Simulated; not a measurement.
# Hg10Pd4, r2SCAN: a self-consistent calculation at fixed positions

Program: an electronic-structure code (development build), plane waves with its own PAW datasets. The cell matches entry 1523591 of the Crystallography Open Database, at 1.002 times its volume per atom.

## Input

Lengths are in Å, energies in eV and positions fractional. Keys for the starting density, mixing and convergence are left out.

```yaml
crystal:
  lattice:
    - [9.46808297, 0.0, 0.0]
    - [0.0, 9.46808297, 0.0]
    - [0.0, 0.0, 3.03262808]
  atoms:
    - { symbol: Hg, position: [0.04, 0.22, 0.0] }
    - { symbol: Hg, position: [0.78, 0.04, 0.0] }
    - { symbol: Hg, position: [0.96, 0.78, 0.0] }
    - { symbol: Hg, position: [0.22, 0.96, 0.0] }
    - { symbol: Hg, position: [0.54, 0.28, 0.0] }
    - { symbol: Hg, position: [0.28, 0.46, 0.0] }
    - { symbol: Hg, position: [0.46, 0.72, 0.0] }
    - { symbol: Hg, position: [0.72, 0.54, 0.0] }
    - { symbol: Pd, position: [0.21, 0.71, 0.5] }
    - { symbol: Pd, position: [0.29, 0.21, 0.5] }
    - { symbol: Pd, position: [0.79, 0.29, 0.5] }
    - { symbol: Pd, position: [0.71, 0.79, 0.5] }
    - { symbol: Hg, position: [0.0, 0.5, 0.0] }
    - { symbol: Hg, position: [0.5, 0.0, 0.0] }
kpoints:
  mp_grid: { grid: [2, 2, 6], shift: [0.5, 0.5, 0.5] }
magnetization:
  spin_polarized: false
scf:
  occupations: { method: fermi_dirac }
  lower_state_search: "off"
hamiltonian:
  pseudopotentials: { kind: paw }
  xc: r2scan
basis:
  ecutwfc: 500
```

## Result

- Free energy: -166221.4170 eV per cell, -11872.9584 eV per atom (its zero depends on the PAW datasets)
- Energy extrapolated to zero smearing: -166221.3025 eV per cell
- Valence electrons: 272
- k-points at the start of the run: 3
- Spin: not polarised

Electrons near each atom are the smooth valence density's integral over a sphere (radii in Å: Hg 1.40, Pd 1.40). The spheres may overlap, only waves up to 11 Å⁻¹ are summed, and the values aren't ionic charges.

| Atom | Electrons |
|---|---|
| Hg 1 | 18.71 |
| Hg 2 | 18.71 |
| Hg 3 | 18.71 |
| Hg 4 | 18.71 |
| Hg 5 | 18.71 |
| Hg 6 | 18.71 |
| Hg 7 | 18.71 |
| Hg 8 | 18.71 |
| Pd 9 | 17.29 |
| Pd 10 | 17.29 |
| Pd 11 | 17.29 |
| Pd 12 | 17.29 |
| Hg 13 | 18.79 |
| Hg 14 | 18.79 |

Long-wave Fourier components of the smooth valence density, as its integral over the cell times exp(-iG·r), in electrons:

| h k l | d, Å | Re | Im |
|---|---|---|---|
| 1 1 0 | 6.695 | -13.9 | 0.00 |
| 1 -1 0 | 6.695 | -13.9 | 0.00 |
| 0 2 0 | 4.734 | -23.5 | 0.00 |
| 2 0 0 | 4.734 | -23.5 | 0.00 |
| 1 2 0 | 4.234 | -3.05 | 0.00 |
| 1 -2 0 | 4.234 | 3.05 | 0.00 |
| 2 1 0 | 4.234 | 3.05 | 0.00 |
| 2 -1 0 | 4.234 | -3.05 | 0.00 |
| 2 2 0 | 3.348 | -22.5 | 0.00 |
| 2 -2 0 | 3.348 | -22.5 | 0.00 |
| 0 0 1 | 3.033 | 78.9 | 0.00 |
| 1 3 0 | 2.994 | -36.1 | 0.00 |
| 1 -3 0 | 2.994 | -36.1 | 0.00 |
| 3 1 0 | 2.994 | -36.1 | 0.00 |

This state isn't known to be the ground state.
